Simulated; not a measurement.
# C4W8, a composed functional +U: a self-consistent calculation at fixed positions

Program: an electronic-structure code (development build), plane waves with its own PAW datasets. The cell is a known structure type with other elements put in, at an estimated volume. It was generated, and needn't be a real material.

## Input

Lengths are in Å, energies in eV and positions fractional. Keys for the starting density, mixing and convergence are left out.

```yaml
crystal:
  lattice:
    - [4.834705, 0.0, 0.0]
    - [0.0, 6.151868, 0.0]
    - [0.0, 0.0, 5.319707]
  atoms:
    - { symbol: C, position: [0.0, 0.375, 0.25] }
    - { symbol: C, position: [0.5, 0.125, 0.75] }
    - { symbol: C, position: [0.0, 0.625, 0.75] }
    - { symbol: C, position: [0.5, 0.875, 0.25] }
    - { symbol: W, position: [0.245, 0.125, 0.083] }
    - { symbol: W, position: [0.255, 0.375, 0.583] }
    - { symbol: W, position: [0.745, 0.375, 0.917] }
    - { symbol: W, position: [0.755, 0.125, 0.417] }
    - { symbol: W, position: [0.755, 0.875, 0.917] }
    - { symbol: W, position: [0.745, 0.625, 0.417] }
    - { symbol: W, position: [0.255, 0.625, 0.083] }
    - { symbol: W, position: [0.245, 0.875, 0.583] }
kpoints:
  mp_grid: { grid: [4, 3, 4], shift: [0.5, 0.0, 0.5] }
magnetization:
  spin_polarized: false
scf:
  occupations: { method: fermi_dirac }
  lower_state_search: "off"
hamiltonian:
  pseudopotentials: { kind: paw }
  xc:
    exchange: { pbe: { weight: 1.0, kappa: 0.776, mu: 0.2493 } }
    correlation: lyp
  hubbard:
    projectors: all-electron-ortho-atomic
    sites: [{ species: W, l: d, u_eff: 0.55 }]
total_charge: -2
basis:
  ecutwfc: 420
```

## Result

- Free energy: -84267.4427 eV per cell, -7022.2869 eV per atom (its zero depends on the PAW datasets)
- Energy extrapolated to zero smearing: -84267.3292 eV per cell
- Valence electrons: 130
- k-points at the start of the run: 8
- Spin: not polarised

Electrons near each atom are the smooth valence density's integral over a sphere (radii in Å: C 1.06, W 1.40). The spheres may overlap, only waves up to 11 Å⁻¹ are summed, and the values aren't ionic charges.

| Atom | Electrons |
|---|---|
| C 1 | 4.31 |
| C 2 | 4.31 |
| C 3 | 4.31 |
| C 4 | 4.31 |
| W 5 | 12.82 |
| W 6 | 12.82 |
| W 7 | 12.82 |
| W 8 | 12.82 |
| W 9 | 12.82 |
| W 10 | 12.82 |
| W 11 | 12.82 |
| W 12 | 12.82 |

Eigenvalues of the Hubbard occupation matrices (for one spin):

- W 5 5d: 0.47 0.48 0.51 0.54 0.56
- W 6 5d: 0.47 0.48 0.51 0.54 0.56
- W 7 5d: 0.47 0.48 0.51 0.54 0.56
- W 8 5d: 0.47 0.48 0.51 0.54 0.56
- W 9 5d: 0.47 0.48 0.51 0.54 0.56
- W 10 5d: 0.47 0.48 0.51 0.54 0.56
- W 11 5d: 0.47 0.48 0.51 0.54 0.56
- W 12 5d: 0.47 0.48 0.51 0.54 0.56

Long-wave Fourier components of the smooth valence density, as its integral over the cell times exp(-iG·r), in electrons:

| h k l | d, Å | Re | Im |
|---|---|---|---|
| 1 1 0 | 3.801 | -6.31 | 0.00 |
| 1 -1 0 | 3.801 | -6.31 | 0.00 |
| 1 1 1 | 3.093 | -7.50 | 0.00 |
| 1 1 -1 | 3.093 | 7.50 | 0.00 |
| 1 -1 1 | 3.093 | 7.50 | 0.00 |
| 1 -1 -1 | 3.093 | -7.50 | 0.00 |
| 0 2 1 | 2.663 | -16.8 | 0.00 |
| 0 2 -1 | 2.663 | 16.8 | 0.00 |
| 0 0 2 | 2.660 | 17.1 | 0.00 |
| 2 0 0 | 2.417 | -36.2 | 0.00 |
| 1 2 1 | 2.333 | -35.9 | 0.00 |
| 1 2 -1 | 2.333 | -35.9 | 0.00 |
| 1 -2 1 | 2.333 | 35.9 | 0.00 |
| 1 -2 -1 | 2.333 | 35.9 | 0.00 |

This state isn't known to be the ground state.
